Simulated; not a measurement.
# Mg11N12B4, r2SCAN: a self-consistent calculation at fixed positions

Program: an electronic-structure code (development build), plane waves with its own PAW datasets. The cell is a crystal's, with a point defect. It was generated, and needn't be a real material.

## Input

Lengths are in Å, energies in eV and positions fractional. Keys for the starting density, mixing and convergence are left out.

```yaml
crystal:
  lattice:
    - [6.313724, 3.156272, 0.042093]
    - [-0.048857, 6.409003, 0.04612]
    - [3.192767, 0.032553, 7.684004]
  atoms:
    - { symbol: Mg, position: [0.996482, 0.001846, 0.995866] }
    - { symbol: Mg, position: [0.004697, 0.497541, 0.994326] }
    - { symbol: Mg, position: [0.486797, 0.255912, 0.004051] }
    - { symbol: Mg, position: [0.501688, 0.747193, 0.003368] }
    - { symbol: Mg, position: [0.115068, 0.192732, 0.267776] }
    - { symbol: Mg, position: [0.116172, 0.684503, 0.268148] }
    - { symbol: Mg, position: [0.615667, 0.939463, 0.272091] }
    - { symbol: Mg, position: [0.390831, 0.049332, 0.735714] }
    - { symbol: Mg, position: [0.385289, 0.563777, 0.73185] }
    - { symbol: Mg, position: [0.875321, 0.317983, 0.734476] }
    - { symbol: Mg, position: [0.882448, 0.805745, 0.720216] }
    - { symbol: "N", position: [0.253268, 0.11407, 0.000596] }
    - { symbol: "N", position: [0.248337, 0.623417, 0.999616] }
    - { symbol: "N", position: [0.75083, 0.373679, 0.997741] }
    - { symbol: "N", position: [0.754802, 0.865242, 0.002247] }
    - { symbol: "N", position: [0.333936, 0.327164, 0.333768] }
    - { symbol: "N", position: [0.342685, 0.83474, 0.322074] }
    - { symbol: "N", position: [0.831837, 0.086117, 0.330932] }
    - { symbol: "N", position: [0.839908, 0.578047, 0.323194] }
    - { symbol: "N", position: [0.156236, 0.421724, 0.683738] }
    - { symbol: "N", position: [0.162494, 0.916921, 0.666875] }
    - { symbol: "N", position: [0.666107, 0.168109, 0.677576] }
    - { symbol: "N", position: [0.66374, 0.663127, 0.6729] }
    - { symbol: B, position: [0.260819, 0.361488, 0.496718] }
    - { symbol: B, position: [0.256455, 0.873015, 0.502704] }
    - { symbol: B, position: [0.749428, 0.130792, 0.496005] }
    - { symbol: B, position: [0.750584, 0.621322, 0.498981] }
kpoints:
  mp_grid: { grid: [3, 3, 3], shift: [0.0, 0.0, 0.5] }
magnetization:
  spin_polarized: false
scf:
  occupations: { method: fermi_dirac }
  lower_state_search: "off"
hamiltonian:
  pseudopotentials: { kind: paw }
  xc: r2scan
total_charge: 1
basis:
  ecutwfc: 500
```

## Result

- Free energy: -26461.9812 eV per cell, -980.0734 eV per atom (its zero depends on the PAW datasets)
- Energy extrapolated to zero smearing: -26461.8220 eV per cell
- Valence electrons: 181
- k-points at the start of the run: 14
- Spin: not polarised

Electrons near each atom are the smooth valence density's integral over a sphere (radii in Å: Mg 1.40, N 1.02, B 1.15). The spheres may overlap, only waves up to 11 Å⁻¹ are summed, and the values aren't ionic charges.

| Atom | Electrons |
|---|---|
| Mg 1 | 9.13 |
| Mg 2 | 9.17 |
| Mg 3 | 9.12 |
| Mg 4 | 9.17 |
| Mg 5 | 9.26 |
| Mg 6 | 9.20 |
| Mg 7 | 9.24 |
| Mg 8 | 9.25 |
| Mg 9 | 9.26 |
| Mg 10 | 9.34 |
| Mg 11 | 9.19 |
| N 12 | 4.85 |
| N 13 | 4.84 |
| N 14 | 4.68 |
| N 15 | 4.79 |
| N 16 | 5.21 |
| N 17 | 5.04 |
| N 18 | 5.18 |
| N 19 | 5.09 |
| N 20 | 5.05 |
| N 21 | 5.25 |
| N 22 | 5.11 |
| N 23 | 5.21 |
| B 24 | 4.43 |
| B 25 | 4.55 |
| B 26 | 4.51 |
| B 27 | 4.40 |

Long-wave Fourier components of the smooth valence density, as its integral over the cell times exp(-iG·r), in electrons:

| h k l | d, Å | Re | Im |
|---|---|---|---|
| 0 0 1 | 7.674 | 20.6 | 9.17 |
| 1 0 1 | 5.871 | -7.13 | -6.80 |
| 1 0 0 | 5.845 | 5.88 | -5.49 |
| 0 1 0 | 5.666 | 6.68 | 3.69 |
| 1 1 0 | 5.573 | -9.12 | 1.99 |
| 1 1 1 | 5.002 | 3.92 | 7.65 |
| 0 1 -1 | 4.994 | -3.88 | 7.42 |
| 0 1 1 | 4.220 | 0.28 | -8.54 |
| 1 1 -1 | 4.138 | -2.56 | -8.83 |
| 1 0 2 | 3.993 | -3.25 | 5.39 |
| 1 0 -1 | 3.969 | 5.17 | 4.48 |
| 0 0 2 | 3.837 | -17.7 | -0.97 |
| 1 -1 1 | 3.528 | 8.13 | 1.98 |
| 1 1 2 | 3.499 | 7.27 | -4.00 |

This state isn't known to be the ground state.
